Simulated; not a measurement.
# Sn2Mn2Co4, PBE: a self-consistent calculation at fixed positions

Program: an electronic-structure code (development build), plane waves with its own PAW datasets. The cell is strained, with displaced atoms. It was generated, and needn't be a real material.

## Input

Lengths are in Å, energies in eV and positions fractional. Keys for the starting density, mixing and convergence are left out.

```yaml
crystal:
  lattice:
    - [-2.942016, -0.076671, 2.874258]
    - [2.97045, 0.04367, 2.902692]
    - [0.120341, 5.891889, -0.033001]
  atoms:
    - { symbol: Sn, position: [0.013415, 0.969744, 0.494096] }
    - { symbol: Sn, position: [0.507446, 0.499108, 0.989015] }
    - { symbol: Mn, position: [0.979216, 0.997912, 0.006601] }
    - { symbol: Mn, position: [0.48327, 0.467859, 0.526648] }
    - { symbol: Co, position: [0.962132, 0.506103, 0.246525] }
    - { symbol: Co, position: [0.527478, 0.998838, 0.76359] }
    - { symbol: Co, position: [0.006739, 0.517153, 0.720857] }
    - { symbol: Co, position: [0.507939, 0.982457, 0.24384] }
kpoints:
  mp_grid: { grid: [5, 4, 3], shift: [0.5, 0.0, 0.0] }
magnetization:
  spin_polarized: false
scf:
  occupations: { method: fermi_dirac }
  lower_state_search: "off"
hamiltonian:
  pseudopotentials: { kind: paw }
  xc: pbe
basis:
  ecutwfc: 420
```

## Result

- Free energy: -40347.5790 eV per cell, -5043.4474 eV per atom (its zero depends on the PAW datasets)
- Energy extrapolated to zero smearing: -40347.2262 eV per cell
- Valence electrons: 126
- k-points at the start of the run: 31
- Spin: not polarised

Electrons near each atom are the smooth valence density's integral over a sphere (radii in Å: Sn 1.40, Mn 1.40, Co 1.39). The spheres may overlap, only waves up to 11 Å⁻¹ are summed, and the values aren't ionic charges.

| Atom | Electrons |
|---|---|
| Sn 1 | 12.84 |
| Sn 2 | 12.82 |
| Mn 3 | 14.81 |
| Mn 4 | 14.83 |
| Co 5 | 17.07 |
| Co 6 | 17.16 |
| Co 7 | 17.19 |
| Co 8 | 17.01 |

Long-wave Fourier components of the smooth valence density, as the integral over the cell of the density times exp(-iG·r), in electrons:

| h k l | d, Å | Re | Im |
|---|---|---|---|
| 0 0 1 | 5.888 | -0.41 | 1.76 |
| 0 1 0 | 4.151 | 0.06 | 3.40 |
| 1 0 0 | 4.110 | -0.25 | 5.92 |
| 1 0 -1 | 3.430 | -2.08 | 7.15 |
| 0 1 1 | 3.426 | 8.88 | -2.52 |
| 0 1 -1 | 3.361 | 7.05 | 3.32 |
| 1 0 1 | 3.313 | 2.66 | 1.28 |
| 1 -1 0 | 2.954 | -13.0 | -2.42 |
| 0 0 2 | 2.944 | -13.1 | -6.48 |
| 1 1 0 | 2.888 | -13.5 | 5.80 |
| 1 -1 -1 | 2.685 | 3.38 | 2.72 |
| 1 1 -1 | 2.605 | 7.98 | -4.37 |
| 1 -1 1 | 2.598 | -1.72 | 5.16 |
| 1 1 1 | 2.581 | -6.12 | -1.14 |

This state isn't known to be the ground state. Spin polarisation was switched off, and a magnetic state may lie much lower.
